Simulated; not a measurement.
# Bi8Cu8, a composed functional: a self-consistent calculation at fixed positions

Program: an electronic-structure code (development build), plane waves with its own PAW datasets. The cell is a slab in vacuum. It was generated, and needn't be a real material.

## Input

Lengths are in Å, energies in eV and positions fractional. Keys for the starting density, mixing and convergence are left out.

```yaml
crystal:
  lattice:
    - [9.179783, 0.0, 0.0]
    - [-0.372444, -4.14613, 0.0]
    - [0.0, 0.0, 18.2502]
  atoms:
    - { symbol: Bi, position: [0.96102, 0.481614, 0.214329] }
    - { symbol: Bi, position: [0.686625, 0.463924, 0.452638] }
    - { symbol: Bi, position: [0.849153, 0.52954, 0.011109] }
    - { symbol: Bi, position: [0.545115, 0.549335, 0.23979] }
    - { symbol: Cu, position: [0.369735, 0.020347, 0.037464] }
    - { symbol: Cu, position: [0.151722, 0.99956, 0.248855] }
    - { symbol: Cu, position: [0.38632, 0.048701, 0.185514] }
    - { symbol: Cu, position: [0.111833, 0.978933, 0.423598] }
    - { symbol: Bi, position: [0.647447, 0.004943, 0.118153] }
    - { symbol: Bi, position: [0.365563, 0.082106, 0.344057] }
    - { symbol: Bi, position: [0.134962, 0.012767, 0.11799] }
    - { symbol: Bi, position: [0.854996, 0.986368, 0.354476] }
    - { symbol: Cu, position: [0.268733, 0.602853, 0.217521] }
    - { symbol: Cu, position: [0.017894, 0.443013, 0.45626] }
    - { symbol: Cu, position: [0.345601, 0.471891, 0.100981] }
    - { symbol: Cu, position: [0.116375, 0.453024, 0.343613] }
kpoints:
  mp_grid: { grid: [2, 4, 1], shift: [0.0, 0.0, 0.0] }
magnetization:
  spin_polarized: false
scf:
  occupations: { method: fermi_dirac, width: 0.0385 }
  lower_state_search: "off"
hamiltonian:
  pseudopotentials: { kind: paw }
  xc:
    exchange: { pbe: { weight: 1.0, kappa: 0.544, mu: 0.2127 } }
    correlation: { pbe: { weight: 1.0, beta: 0.0496 } }
basis:
  ecutwfc: 420
```

## Result

- Free energy: -152049.6609 eV per cell, -9503.1038 eV per atom (its zero depends on the PAW datasets)
- Energy extrapolated to zero smearing: -152049.6400 eV per cell
- Valence electrons: 272
- k-points at the start of the run: 6
- Spin: not polarised

Electrons near each atom are the smooth valence density's integral over a sphere (radii in Å: Bi 1.40, Cu 1.40). The spheres may overlap, only waves up to 11 Å⁻¹ are summed, and the values aren't ionic charges.

| Atom | Electrons |
|---|---|
| Bi 1 | 12.87 |
| Bi 2 | 12.76 |
| Bi 3 | 12.67 |
| Bi 4 | 12.96 |
| Cu 5 | 18.45 |
| Cu 6 | 19.17 |
| Cu 7 | 19.13 |
| Cu 8 | 18.62 |
| Bi 9 | 12.77 |
| Bi 10 | 12.82 |
| Bi 11 | 13.05 |
| Bi 12 | 12.80 |
| Cu 13 | 19.22 |
| Cu 14 | 18.50 |
| Cu 15 | 18.74 |
| Cu 16 | 18.67 |

Long-wave Fourier components of the smooth valence density, as the integral over the cell of the density times exp(-iG·r), in electrons:

| h k l | d, Å | Re | Im |
|---|---|---|---|
| 0 0 1 | 18.250 | 8.89 | -178 |
| 1 0 0 | 9.143 | 20.6 | -67.6 |
| 0 0 2 | 9.125 | -14.3 | -8.45 |
| 1 0 1 | 8.175 | -108 | -22.7 |
| 1 0 -1 | 8.175 | 11.8 | -6.83 |
| 1 0 2 | 6.459 | -7.42 | 83.4 |
| 1 0 -2 | 6.459 | 28.2 | -15.6 |
| 0 0 3 | 6.083 | -13.6 | -41.4 |
| 1 0 3 | 5.065 | 12.7 | -2.29 |
| 1 0 -3 | 5.065 | 6.86 | 16.3 |
| 2 0 0 | 4.572 | -6.44 | 1.96 |
| 0 0 4 | 4.563 | 6.52 | 26.8 |
| 2 0 1 | 4.434 | -27.1 | 59.4 |
| 2 0 -1 | 4.434 | -16.1 | 47.5 |

This state isn't known to be the ground state.
